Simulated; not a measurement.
# F12Ag2Sn2, a composed functional: a self-consistent calculation at fixed positions

Program: an electronic-structure code (development build), plane waves with its own PAW datasets. The cell is a slab in vacuum. It was generated, and needn't be a real material.

## Input

Lengths are in Å, energies in eV and positions fractional. Keys for the starting density, mixing and convergence are left out.

```yaml
crystal:
  lattice:
    - [5.461763, 0.0, 0.0]
    - [-0.176691, -5.452643, 0.0]
    - [0.0, 0.0, 23.76993575]
  atoms:
    - { symbol: F, position: [0.162483, 0.693136, 0.35759457] }
    - { symbol: F, position: [0.662372, 0.29949, 0.52813483] }
    - { symbol: F, position: [0.493737, 0.073481, 0.40532306] }
    - { symbol: F, position: [0.014823, 0.699389, 0.57167467] }
    - { symbol: F, position: [0.197727, 0.442103, 0.45469394] }
    - { symbol: F, position: [0.658383, 0.06019, 0.61883512] }
    - { symbol: F, position: [0.980073, 0.929572, 0.47129346] }
    - { symbol: F, position: [0.458247, 0.564155, 0.64240543] }
    - { symbol: F, position: [0.651466, 0.56709, 0.40197876] }
    - { symbol: F, position: [0.112151, 0.169888, 0.56339953] }
    - { symbol: F, position: [0.050336, 0.198835, 0.36307508] }
    - { symbol: F, position: [0.533767, 0.802474, 0.5212434] }
    - { symbol: Ag, position: [0.867898, 0.878549, 0.37411106] }
    - { symbol: Ag, position: [0.3319, 0.486938, 0.54812421] }
    - { symbol: Sn, position: [0.352202, 0.381805, 0.37250688] }
    - { symbol: Sn, position: [0.855833, 0.996088, 0.54064711] }
kpoints:
  mp_grid: { grid: [4, 4, 1], shift: [0.5, 0.5, 0.0] }
magnetization:
  spin_polarized: false
scf:
  occupations: { method: fermi_dirac, width: 0.0182 }
  lower_state_search: "off"
hamiltonian:
  pseudopotentials: { kind: paw }
  xc:
    exchange: { pbe: { weight: 1.0, kappa: 0.961, mu: 0.1384 } }
    correlation: pbe
efield:
  axis: 3
  dipole_correction: true
basis:
  ecutwfc: 420
```

## Result

- Free energy: -36563.0539 eV per cell, -2285.1909 eV per atom (its zero depends on the PAW datasets)
- Energy extrapolated to zero smearing: -36563.0345 eV per cell
- Valence electrons: 150
- k-points at the start of the run: 8
- Spin: not polarised

Electrons near each atom are the smooth valence density's integral over a sphere (radii in Å: F 0.96, Ag 1.40, Sn 1.40). The spheres may overlap, only waves up to 11 Å⁻¹ are summed, and the values aren't ionic charges.

| Atom | Electrons |
|---|---|
| F 1 | 6.72 |
| F 2 | 6.69 |
| F 3 | 6.64 |
| F 4 | 6.68 |
| F 5 | 6.64 |
| F 6 | 6.52 |
| F 7 | 6.78 |
| F 8 | 6.38 |
| F 9 | 6.67 |
| F 10 | 6.84 |
| F 11 | 6.77 |
| F 12 | 6.67 |
| Ag 13 | 18.13 |
| Ag 14 | 17.79 |
| Sn 15 | 12.55 |
| Sn 16 | 13.35 |

Long-wave Fourier components of the smooth valence density, as its integral over the cell times exp(-iG·r), in electrons:

| h k l | d, Å | Re | Im |
|---|---|---|---|
| 0 0 1 | 23.770 | -124 | -17.8 |
| 0 0 2 | 11.885 | 62.0 | 19.2 |
| 0 0 3 | 7.923 | 1.19 | 0.47 |
| 0 0 4 | 5.942 | -34.3 | -30.8 |
| 1 0 0 | 5.459 | 2.99 | -4.25 |
| 0 1 0 | 5.453 | -0.66 | 3.54 |
| 1 0 1 | 5.320 | -4.47 | -7.84 |
| 1 0 -1 | 5.320 | -0.30 | 14.2 |
| 0 1 1 | 5.315 | 2.64 | -5.71 |
| 0 1 -1 | 5.315 | -1.93 | 1.79 |
| 1 0 2 | 4.961 | 2.50 | 11.5 |
| 1 0 -2 | 4.961 | -0.35 | -13.7 |
| 0 1 2 | 4.956 | -3.42 | 3.56 |
| 0 1 -2 | 4.956 | 3.50 | -6.45 |

This state isn't known to be the ground state.
